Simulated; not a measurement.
# Y4Pd4Pb2, PBE: a self-consistent calculation at fixed positions

Program: an electronic-structure code (development build), plane waves with its own PAW datasets. The cell is a known structure type with other elements put in, then strained and with its atoms displaced. It was generated, and needn't be a real material.

## Input

Lengths are in Å, energies in eV and positions fractional. Keys for the starting density, mixing and convergence are left out.

```yaml
crystal:
  lattice:
    - [7.635243, -0.063351, 0.042719]
    - [-0.063351, 7.533882, 0.031898]
    - [0.02033, 0.01518, 3.725967]
  atoms:
    - { symbol: "Y", position: [0.180514, 0.661602, 0.506194] }
    - { symbol: "Y", position: [0.310703, 0.181596, 0.489427] }
    - { symbol: "Y", position: [0.818123, 0.326199, 0.507368] }
    - { symbol: "Y", position: [0.673597, 0.824755, 0.538133] }
    - { symbol: Pd, position: [0.399481, 0.871552, 0.0347] }
    - { symbol: Pd, position: [0.124615, 0.370543, 0.00334] }
    - { symbol: Pd, position: [0.635233, 0.135252, 0.007206] }
    - { symbol: Pd, position: [0.872814, 0.630548, 0.957586] }
    - { symbol: Pb, position: [0.007041, 0.98839, 0.032963] }
    - { symbol: Pb, position: [0.492231, 0.492547, 0.993397] }
kpoints:
  mp_grid: { grid: [3, 3, 5], shift: [0.0, 0.5, 0.5] }
magnetization:
  spin_polarized: false
scf:
  occupations: { method: fermi_dirac }
  lower_state_search: "off"
hamiltonian:
  pseudopotentials: { kind: paw }
  xc: pbe
basis:
  ecutwfc: 420
```

## Result

- Free energy: -67106.7300 eV per cell, -6710.6730 eV per atom (its zero depends on the PAW datasets)
- Energy extrapolated to zero smearing: -67106.6451 eV per cell
- Valence electrons: 144
- k-points at the start of the run: 23
- Spin: not polarised

Electrons near each atom are the smooth valence density's integral over a sphere (radii in Å: Y 1.40, Pd 1.40, Pb 1.40). The spheres may overlap, only waves up to 11 Å⁻¹ are summed, and the values aren't ionic charges.

| Atom | Electrons |
|---|---|
| Y 1 | 8.93 |
| Y 2 | 8.94 |
| Y 3 | 8.97 |
| Y 4 | 8.98 |
| Pd 5 | 17.43 |
| Pd 6 | 17.48 |
| Pd 7 | 17.45 |
| Pd 8 | 17.45 |
| Pb 9 | 12.15 |
| Pb 10 | 12.18 |

Long-wave Fourier components of the smooth valence density, as its integral over the cell times exp(-iG·r), in electrons:

| h k l | d, Å | Re | Im |
|---|---|---|---|
| 1 0 0 | 7.634 | -0.98 | 1.37 |
| 0 1 0 | 7.533 | -1.44 | -0.60 |
| 1 -1 0 | 5.407 | -13.5 | 2.77 |
| 1 1 0 | 5.318 | -15.8 | 1.17 |
| 2 0 0 | 3.817 | 3.30 | -1.36 |
| 0 2 0 | 3.766 | -0.66 | 2.13 |
| 0 0 1 | 3.726 | 45.4 | -0.07 |
| 2 -1 0 | 3.428 | 23.2 | -6.74 |
| 1 -2 0 | 3.400 | -16.5 | 0.06 |
| 2 1 0 | 3.382 | -18.5 | 3.44 |
| 1 0 1 | 3.363 | -6.66 | 4.02 |
| 1 2 0 | 3.356 | 18.3 | -4.18 |
| 0 1 1 | 3.351 | -2.05 | -6.41 |
| 1 0 -1 | 3.334 | 4.38 | -0.76 |

This state isn't known to be the ground state.
